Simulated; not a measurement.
# Sb2Te4Sn, a composed functional: a self-consistent calculation at fixed positions

Program: an electronic-structure code (development build), plane waves with its own PAW datasets. The cell is strained, with displaced atoms. It was generated, and needn't be a real material.

## Input

Lengths are in Å, energies in eV and positions fractional. Keys for the starting density, mixing and convergence are left out.

```yaml
crystal:
  lattice:
    - [4.220246, -0.063128, -0.053562]
    - [-2.164793, 3.772474, -0.023155]
    - [-2.301089, 1.092574, 13.846793]
  atoms:
    - { symbol: Sb, position: [0.42866, 0.575164, 0.294381] }
    - { symbol: Sb, position: [0.579171, 0.4296, 0.703589] }
    - { symbol: Te, position: [0.13951, 0.865135, 0.436746] }
    - { symbol: Te, position: [0.850723, 0.149435, 0.560668] }
    - { symbol: Sn, position: [0.992971, 0.00056, 0.999087] }
    - { symbol: Te, position: [0.293425, 0.728187, 0.85068] }
    - { symbol: Te, position: [0.708911, 0.287304, 0.144403] }
kpoints:
  mp_grid: { grid: [3, 3, 1], shift: [0, 0, 0] }
magnetization:
  spin_polarized: false
scf:
  occupations: { method: fermi_dirac, width: 0.0309 }
hamiltonian:
  pseudopotentials: { kind: paw }
  xc: { preset: r2scan0, exx: 0.391 }
basis:
  ecutwfc: 500
```

## Result

The hybrid ran on the mesh above. Its free energy and density were then corrected to a 5×5×2 mesh, by adding the change that an r2SCAN run showed between the two meshes.

- Free energy: -47014.9026 eV per cell, -6716.4147 eV per atom (its zero depends on the PAW datasets)
- Valence electrons: 108
- k-points at the start of the run: 5
- Spin: not polarised

Electrons near each atom are the smooth valence density's integral over a sphere (radii in Å: Sb 1.40, Te 1.40, Sn 1.40). The spheres may overlap, only waves up to 11 Å⁻¹ are summed, and the values aren't ionic charges.

| Atom | Electrons |
|---|---|
| Sb 1 | 12.82 |
| Sb 2 | 12.82 |
| Te 3 | 14.05 |
| Te 4 | 14.06 |
| Sn 5 | 11.99 |
| Te 6 | 14.06 |
| Te 7 | 14.06 |

Long-wave Fourier components of the smooth valence density, as its integral over the cell times exp(-iG·r), in electrons:

| h k l | d, Å | Re | Im |
|---|---|---|---|
| 0 0 1 | 13.829 | -4.59 | 0.08 |
| 0 0 2 | 6.915 | 2.49 | -0.06 |
| 0 0 3 | 4.610 | -4.78 | -0.79 |
| 0 1 0 | 3.733 | 0.78 | -0.19 |
| 1 -1 -1 | 3.710 | -1.33 | 1.44 |
| 0 1 1 | 3.662 | -2.59 | 0.78 |
| 1 -1 0 | 3.658 | -3.04 | -0.85 |
| 1 0 0 | 3.602 | -1.03 | 1.28 |
| 1 0 -1 | 3.595 | -2.77 | 0.25 |
| 0 1 -1 | 3.548 | 1.50 | 0.07 |
| 1 -1 -2 | 3.513 | 3.93 | -0.57 |
| 0 0 4 | 3.457 | -0.65 | -0.70 |
| 1 0 1 | 3.387 | 0.00 | -0.09 |
| 1 -1 1 | 3.384 | -1.25 | -0.89 |

This state isn't known to be the ground state.
